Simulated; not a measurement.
# SnTiPt, PBE: a self-consistent calculation at fixed positions

Program: an electronic-structure code (development build), plane waves with its own PAW datasets. The cell matches entry 1522660 of the Crystallography Open Database, at 1.006 times its volume per atom.

## Input

Lengths are in Å, energies in eV and positions fractional. Keys for the starting density, mixing and convergence are left out.

```yaml
crystal:
  lattice:
    - [0.0, 3.085586, 3.085586]
    - [3.085586, 0.0, 3.085586]
    - [3.085586, 3.085586, 0.0]
  atoms:
    - { symbol: Sn, position: [0.5, 0.5, 0.5] }
    - { symbol: Ti, position: [0.0, 0.0, 0.0] }
    - { symbol: Pt, position: [0.25, 0.25, 0.25] }
kpoints:
  mp_grid: { grid: [5, 5, 5], shift: [0.0, 0.0, 0.0] }
magnetization:
  spin_polarized: false
scf:
  occupations: { method: gaussian, width: 0.0657 }
  lower_state_search: "off"
hamiltonian:
  pseudopotentials: { kind: paw }
  xc: pbe
basis:
  ecutwfc: 420
```

## Result

- Free energy: -21049.3359 eV per cell, -7016.4453 eV per atom (its zero depends on the PAW datasets)
- Energy extrapolated to zero smearing: -21049.3359 eV per cell
- Valence electrons: 44
- k-points at the start of the run: 10
- Spin: not polarised

Electrons near each atom are the smooth valence density's integral over a sphere (radii in Å: Sn 1.40, Ti 1.40, Pt 1.40). The spheres may overlap, only waves up to 11 Å⁻¹ are summed, and the values aren't ionic charges.

| Atom | Electrons |
|---|---|
| Sn 1 | 12.50 |
| Ti 2 | 10.86 |
| Pt 3 | 17.29 |

Long-wave Fourier components of the smooth valence density, as the integral over the cell of the density times exp(-iG·r), in electrons:

| h k l | d, Å | Re | Im |
|---|---|---|---|
| 0 1 0 | 3.563 | -1.12 | -12.5 |
| 1 0 0 | 3.563 | -1.12 | -12.5 |
| 1 1 1 | 3.563 | -1.12 | 12.5 |
| 0 0 1 | 3.563 | -1.12 | -12.5 |
| 0 1 1 | 3.086 | 4.62 | 0.00 |
| 1 0 1 | 3.086 | 4.62 | 0.00 |
| 1 1 0 | 3.086 | 4.62 | 0.00 |
| 1 2 1 | 2.182 | 18.4 | 0.00 |
| 2 1 1 | 2.182 | 18.4 | 0.00 |
| 0 1 -1 | 2.182 | 18.4 | 0.00 |
| 1 0 -1 | 2.182 | 18.4 | 0.00 |
| 1 1 2 | 2.182 | 18.4 | 0.00 |
| 1 -1 0 | 2.182 | 18.4 | 0.00 |
| 0 1 2 | 1.861 | -0.34 | 5.42 |

This state isn't known to be the ground state.
